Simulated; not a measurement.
# Ni4B4, r2SCAN: a self-consistent calculation at fixed positions

Program: an electronic-structure code (development build), plane waves with its own PAW datasets. The cell is a known structure type with other elements put in, at an estimated volume. It was generated, and needn't be a real material.

## Input

Lengths are in Å, energies in eV and positions fractional. Keys for the starting density, mixing and convergence are left out.

```yaml
crystal:
  lattice:
    - [2.92145723, 0.0, 0.0]
    - [2.92145723, -7.73217058, 0.0]
    - [0.0, 0.0, -2.88505024]
  atoms:
    - { symbol: Ni, position: [0.1445, 0.3555, 0.75], spin: 2.0 }
    - { symbol: Ni, position: [0.1445, 0.8555, 0.75], spin: 2.0 }
    - { symbol: Ni, position: [0.8555, 0.1445, 0.25], spin: 2.0 }
    - { symbol: Ni, position: [0.8555, 0.6445, 0.25], spin: 2.0 }
    - { symbol: B, position: [0.435, 0.065, 0.75], spin: 0.0 }
    - { symbol: B, position: [0.435, 0.565, 0.75], spin: 0.0 }
    - { symbol: B, position: [0.565, 0.435, 0.25], spin: 0.0 }
    - { symbol: B, position: [0.565, 0.935, 0.25], spin: 0.0 }
kpoints:
  mp_grid: { grid: [7, 3, 6], shift: [0.0, 0.5, 0.0] }
magnetization:
  spin_polarized: true
scf:
  occupations: { method: fermi_dirac }
hamiltonian:
  pseudopotentials: { kind: paw }
  xc: r2scan
basis:
  ecutwfc: 500
```

## Result

- Free energy: -24009.1043 eV per cell, -3001.1380 eV per atom (its zero depends on the PAW datasets)
- Energy extrapolated to zero smearing: -24009.0621 eV per cell
- Valence electrons: 84
- k-points at the start of the run: 44
- Spin: collinear, with every site's spin moment under 0.01 μB

Electrons near each atom are the smooth valence density's integral over a sphere (radii in Å: Ni 1.38, B 1.15). The spheres may overlap, only waves up to 11 Å⁻¹ are summed, and the values aren't ionic charges.

| Atom | Electrons |
|---|---|
| Ni 1 | 18.30 |
| Ni 2 | 18.30 |
| Ni 3 | 18.30 |
| Ni 4 | 18.30 |
| B 5 | 3.36 |
| B 6 | 3.36 |
| B 7 | 3.36 |
| B 8 | 3.36 |

Long-wave Fourier components of the smooth valence density, as its integral over the cell times exp(-iG·r), in electrons:

| h k l | d, Å | Re | Im |
|---|---|---|---|
| 0 2 0 | 3.866 | -9.50 | 0.00 |
| 1 0 0 | 2.733 | 27.7 | 0.00 |
| 1 2 0 | 2.733 | 27.7 | 0.00 |
| 0 2 1 | 2.312 | -43.1 | 0.00 |
| 0 2 -1 | 2.312 | 43.1 | 0.00 |
| 1 0 1 | 1.984 | 33.5 | 0.00 |
| 1 0 -1 | 1.984 | -33.5 | 0.00 |
| 1 2 1 | 1.984 | -33.5 | 0.00 |
| 1 2 -1 | 1.984 | 33.5 | 0.00 |
| 0 4 0 | 1.933 | -35.9 | 0.00 |
| 1 4 0 | 1.933 | -37.8 | 0.00 |
| 1 -2 0 | 1.933 | -37.9 | 0.00 |
| 0 4 1 | 1.606 | 16.3 | 0.00 |
| 0 4 -1 | 1.606 | -16.3 | 0.00 |

This state isn't known to be the ground state.
